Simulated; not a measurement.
# Te4Cu2Al2Cr, PBE +U: a self-consistent calculation at fixed positions

Program: an electronic-structure code (development build), plane waves with its own PAW datasets. The cell is a crystal's, with a point defect. It was generated, and needn't be a real material.

## Input

Lengths are in Å, energies in eV and positions fractional. Keys for the starting density, mixing and convergence are left out.

```yaml
crystal:
  lattice:
    - [-0.095865, 6.147086, 0.141855]
    - [6.071696, -0.095865, 0.023869]
    - [2.964342, 2.885512, -5.920448]
  atoms:
    - { symbol: Te, position: [0.383171, 0.373692, 0.745112] }
    - { symbol: Te, position: [0.639303, 0.127273, 0.243943] }
    - { symbol: Te, position: [0.87893, 0.851401, 0.754394] }
    - { symbol: Te, position: [0.127703, 0.617702, 0.244953] }
    - { symbol: Cu, position: [0.002449, 0.989619, 0.992055], spin: 1.0 }
    - { symbol: Cu, position: [0.745731, 0.253108, 0.494838], spin: 1.0 }
    - { symbol: Al, position: [0.482094, 0.501996, 0.005182] }
    - { symbol: Al, position: [0.256766, 0.756414, 0.487712] }
    - { symbol: Cr, position: [0.862939, 0.389811, 0.728355], spin: -3.0 }
kpoints:
  mp_grid: { grid: [3, 4, 3], shift: [0.0, 0.0, 0.0] }
magnetization:
  spin_polarized: true
scf:
  occupations: { method: tetrahedron }
hamiltonian:
  pseudopotentials: { kind: paw }
  xc: pbe
  hubbard:
    sites:
      - { species: Cr, l: d, u_eff: 1.54 }
      - { species: Cu, l: d, u_eff: 3.98 }
    projectors: all-electron-ortho-atomic
basis:
  ecutwfc: 420
```

## Result

- Free energy: -45621.4895 eV per cell, -5069.0544 eV per atom (its zero depends on the PAW datasets)
- Valence electrons: 122
- k-points at the start of the run: 19
- Spin: collinear
- Total spin moment of the cell: about -5.0 μB

Electrons near each atom are the smooth valence density's integral over a sphere (radii in Å: Te 1.40, Cu 1.40, Al 1.40, Cr 1.40). The spheres may overlap, only waves up to 11 Å⁻¹ are summed, and the values aren't ionic charges. The spin moments are the program's own, from other spheres that don't overlap.

| Atom | Electrons | Spin moment, μB |
|---|---|---|
| Te 1 | 14.26 | -0.02 |
| Te 2 | 14.23 | -0.01 |
| Te 3 | 14.25 | -0.02 |
| Te 4 | 14.30 | -0.01 |
| Cu 5 | 18.55 | -0.03 |
| Cu 6 | 18.65 | -0.04 |
| Al 7 | 2.22 | -0.03 |
| Al 8 | 2.19 | -0.01 |
| Cr 9 | 13.17 | -3.73 |

Long-wave Fourier components of the smooth valence density, as its integral over the cell times exp(-iG·r), in electrons:

| h k l | d, Å | Re | Im |
|---|---|---|---|
| 0 0 1 | 5.998 | -0.79 | 12.5 |
| 1 0 0 | 5.572 | 23.6 | 25.4 |
| 0 1 0 | 5.435 | 3.97 | -21.6 |
| 0 1 1 | 5.396 | 23.0 | 9.11 |
| 1 0 1 | 5.365 | 7.29 | -8.87 |
| 1 -1 0 | 4.386 | -11.4 | -5.01 |
| 1 1 1 | 4.250 | 11.1 | 1.32 |
| 1 -1 -1 | 3.587 | 27.8 | -34.2 |
| 1 1 0 | 3.532 | 32.5 | 33.1 |
| 1 -1 1 | 3.496 | 38.9 | 33.2 |
| 1 0 -1 | 3.425 | 21.5 | -22.2 |
| 1 1 2 | 3.406 | 31.1 | -28.2 |
| 0 1 -1 | 3.353 | 11.8 | 24.5 |
| 0 1 2 | 3.326 | 21.2 | -3.56 |

This state isn't known to be the ground state.
